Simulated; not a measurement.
# N4W3, PBE: a self-consistent calculation at fixed positions

Program: an electronic-structure code (development build), plane waves with its own PAW datasets. The cell is disordered. It was generated, and needn't be a real material.

## Input

Lengths are in Å, energies in eV and positions fractional. Keys for the starting density, mixing and convergence are left out.

```yaml
crystal:
  lattice:
    - [4.255095, -0.42506, 0.141586]
    - [-0.096822, 4.058911, -0.266563]
    - [-0.040747, 0.236579, 4.364571]
  atoms:
    - { symbol: "N", position: [0.750139, 0.905261, 0.732007] }
    - { symbol: "N", position: [0.438365, 0.232335, 0.588363] }
    - { symbol: "N", position: [0.625204, 0.514428, 0.810702] }
    - { symbol: "N", position: [0.940821, 0.204919, 0.344006] }
    - { symbol: W, position: [0.135426, 0.592113, 0.758544] }
    - { symbol: W, position: [0.377189, 0.127591, 0.100185] }
    - { symbol: W, position: [0.768098, 0.681411, 0.269667] }
kpoints:
  mp_grid: { grid: [4, 5, 4], shift: [0.0, 0.5, 0.5] }
magnetization:
  spin_polarized: false
scf:
  occupations: { method: fermi_dirac }
  lower_state_search: "off"
hamiltonian:
  pseudopotentials: { kind: paw }
  xc: pbe
basis:
  ecutwfc: 420
```

## Result

- Free energy: -32680.4611 eV per cell, -4668.6373 eV per atom (its zero depends on the PAW datasets)
- Energy extrapolated to zero smearing: -32680.3928 eV per cell
- Valence electrons: 62
- k-points at the start of the run: 40
- Spin: not polarised

Electrons near each atom are the smooth valence density's integral over a sphere (radii in Å: N 1.02, W 1.40). The spheres may overlap, only waves up to 11 Å⁻¹ are summed, and the values aren't ionic charges.

| Atom | Electrons |
|---|---|
| N 1 | 4.80 |
| N 2 | 4.87 |
| N 3 | 5.16 |
| N 4 | 4.80 |
| W 5 | 12.69 |
| W 6 | 12.64 |
| W 7 | 12.67 |

Long-wave Fourier components of the smooth valence density, as its integral over the cell times exp(-iG·r), in electrons:

| h k l | d, Å | Re | Im |
|---|---|---|---|
| 0 0 1 | 4.370 | 2.75 | 0.62 |
| 1 0 0 | 4.245 | -2.07 | 2.20 |
| 0 1 0 | 4.037 | -4.35 | 1.85 |
| 1 -1 0 | 3.126 | 4.13 | -8.67 |
| 1 0 1 | 3.071 | 1.95 | -3.75 |
| 1 0 -1 | 3.019 | -10.1 | -5.36 |
| 0 1 -1 | 2.979 | 5.12 | 6.50 |
| 0 1 1 | 2.952 | -1.75 | -7.01 |
| 1 1 0 | 2.758 | -13.2 | 5.19 |
| 1 -1 1 | 2.567 | -5.81 | -11.2 |
| 1 -1 -1 | 2.519 | 4.04 | 1.90 |
| 1 1 1 | 2.338 | -12.4 | 4.11 |
| 1 1 -1 | 2.327 | 7.19 | -6.50 |
| 0 0 2 | 2.185 | -11.4 | -1.61 |

This state isn't known to be the ground state.
